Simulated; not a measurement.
# Bi4S7Mn, PBEsol: a self-consistent calculation at fixed positions

Program: an electronic-structure code (development build), plane waves with its own PAW datasets. The cell is a crystal's, with a point defect. It was generated, and needn't be a real material.

## Input

Lengths are in Å, energies in eV and positions fractional. Keys for the starting density, mixing and convergence are left out.

```yaml
crystal:
  lattice:
    - [0.089782, 4.031582, 0.014895]
    - [6.663826, -1.869743, 0.016528]
    - [3.087695, 0.025219, -11.859689]
  atoms:
    - { symbol: Bi, position: [0.060377, 0.289171, 0.040718] }
    - { symbol: S, position: [0.864176, 0.802122, 0.917533] }
    - { symbol: Bi, position: [0.315298, 0.660426, 0.352361] }
    - { symbol: Bi, position: [0.686072, 0.371117, 0.663063] }
    - { symbol: Mn, position: [0.065952, 0.002278, 0.473976] }
    - { symbol: S, position: [0.899988, 0.931038, 0.304066] }
    - { symbol: S, position: [0.027906, 0.117037, 0.709148] }
    - { symbol: S, position: [0.252217, 0.512525, 0.834629] }
    - { symbol: S, position: [0.771084, 0.495455, 0.129462] }
    - { symbol: Bi, position: [0.38834, 0.744236, 0.546549] }
    - { symbol: S, position: [0.636385, 0.279943, 0.445722] }
    - { symbol: S, position: [0.592839, 0.995752, 0.014602] }
kpoints:
  mp_grid: { grid: [5, 3, 2], shift: [0.0, 0.5, 0.5] }
magnetization:
  spin_polarized: false
scf:
  occupations: { method: fermi_dirac }
  lower_state_search: "off"
hamiltonian:
  pseudopotentials: { kind: paw }
  xc: pbesol
basis:
  ecutwfc: 420
```

## Result

- Free energy: -59026.7026 eV per cell, -4918.8919 eV per atom (its zero depends on the PAW datasets)
- Energy extrapolated to zero smearing: -59026.4967 eV per cell
- Valence electrons: 117
- k-points at the start of the run: 15
- Spin: not polarised

Electrons near each atom are the smooth valence density's integral over a sphere (radii in Å: Bi 1.40, S 1.32, Mn 1.40). The spheres may overlap, only waves up to 11 Å⁻¹ are summed, and the values aren't ionic charges.

| Atom | Electrons |
|---|---|
| Bi 1 | 12.80 |
| S 2 | 4.80 |
| Bi 3 | 12.83 |
| Bi 4 | 12.72 |
| Mn 5 | 14.35 |
| S 6 | 5.25 |
| S 7 | 5.18 |
| S 8 | 5.06 |
| S 9 | 5.10 |
| Bi 10 | 13.11 |
| S 11 | 5.11 |
| S 12 | 5.12 |

Long-wave Fourier components of the smooth valence density, as its integral over the cell times exp(-iG·r), in electrons:

| h k l | d, Å | Re | Im |
|---|---|---|---|
| 0 0 1 | 11.870 | -21.5 | 0.22 |
| 0 1 0 | 6.494 | -1.52 | 0.73 |
| 0 1 1 | 6.407 | 1.70 | -20.7 |
| 0 0 2 | 5.935 | 25.0 | -1.26 |
| 0 1 -1 | 5.180 | -17.9 | -11.2 |
| 0 1 2 | 5.050 | -3.80 | 8.99 |
| 0 0 3 | 3.957 | 10.1 | -11.2 |
| 0 1 -2 | 3.922 | 30.8 | -6.66 |
| 1 0 0 | 3.897 | 8.47 | -6.00 |
| 0 1 3 | 3.828 | -28.2 | -11.0 |
| 1 -1 0 | 3.800 | 0.53 | 12.3 |
| 1 0 1 | 3.779 | 2.64 | 5.72 |
| 1 -1 -1 | 3.706 | -5.33 | 8.59 |
| 1 0 -1 | 3.630 | 15.2 | 13.1 |

This state isn't known to be the ground state.
